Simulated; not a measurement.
# NaBr6YCs2, PBE: a self-consistent calculation at fixed positions

Program: an electronic-structure code (development build), plane waves with its own PAW datasets. The cell is strained, with displaced atoms. It was generated, and needn't be a real material.

## Input

Lengths are in Å, energies in eV and positions fractional. Keys for the starting density, mixing and convergence are left out.

```yaml
crystal:
  lattice:
    - [-0.10667, 5.586739, 5.636804]
    - [5.552789, -0.046588, 5.576721]
    - [5.550375, 5.524243, -0.044175]
  atoms:
    - { symbol: Na, position: [0.518735, 0.463888, 0.513216] }
    - { symbol: Br, position: [0.762113, 0.229827, 0.246895] }
    - { symbol: Br, position: [0.252761, 0.729595, 0.259096] }
    - { symbol: Br, position: [0.264608, 0.753371, 0.762431] }
    - { symbol: Br, position: [0.767874, 0.256908, 0.757839] }
    - { symbol: Br, position: [0.249267, 0.260882, 0.731555] }
    - { symbol: Br, position: [0.771866, 0.765502, 0.248609] }
    - { symbol: "Y", position: [0.98976, 0.98886, 0.005817] }
    - { symbol: Cs, position: [0.271071, 0.229933, 0.247271] }
    - { symbol: Cs, position: [0.75303, 0.752516, 0.764844] }
kpoints:
  mp_grid: { grid: [3, 3, 3], shift: [0.0, 0.5, 0.0] }
magnetization:
  spin_polarized: false
scf:
  occupations: { method: methfessel_paxton, width: 0.2379 }
  lower_state_search: "off"
hamiltonian:
  pseudopotentials: { kind: paw }
  xc: pbe
basis:
  ecutwfc: 420
```

## Result

- Free energy: -33393.6217 eV per cell, -3339.3622 eV per atom (its zero depends on the PAW datasets)
- Energy extrapolated to zero smearing: -33393.6217 eV per cell
- Valence electrons: 80
- k-points at the start of the run: 14
- Spin: not polarised

Electrons near each atom are the smooth valence density's integral over a sphere (radii in Å: Na 1.40, Br 1.40, Y 1.40, Cs 1.40). The spheres may overlap, only waves up to 11 Å⁻¹ are summed, and the values aren't ionic charges.

| Atom | Electrons |
|---|---|
| Na 1 | 8.31 |
| Br 2 | 6.15 |
| Br 3 | 6.11 |
| Br 4 | 6.13 |
| Br 5 | 6.17 |
| Br 6 | 6.12 |
| Br 7 | 6.20 |
| Y 8 | 8.96 |
| Cs 9 | 6.68 |
| Cs 10 | 6.68 |

Long-wave Fourier components of the smooth valence density, as its integral over the cell times exp(-iG·r), in electrons:

| h k l | d, Å | Re | Im |
|---|---|---|---|
| 1 0 0 | 6.559 | 1.35 | 1.35 |
| 0 1 0 | 6.467 | 1.93 | -1.19 |
| 0 0 1 | 6.462 | 1.42 | 0.29 |
| 1 1 1 | 6.395 | 4.42 | 0.22 |
| 1 1 0 | 5.628 | 14.8 | 3.35 |
| 0 1 1 | 5.603 | 14.9 | 0.61 |
| 1 0 1 | 5.578 | 14.6 | 0.10 |
| 1 0 -1 | 4.008 | 14.7 | 1.63 |
| 1 -1 0 | 3.992 | 14.2 | -1.45 |
| 2 1 1 | 3.967 | 14.8 | 0.50 |
| 0 1 -1 | 3.957 | 14.3 | 4.98 |
| 1 2 1 | 3.935 | 14.4 | 4.19 |
| 1 1 2 | 3.915 | 14.6 | 0.77 |
| 2 1 0 | 3.416 | -1.27 | 1.47 |

This state isn't known to be the ground state.
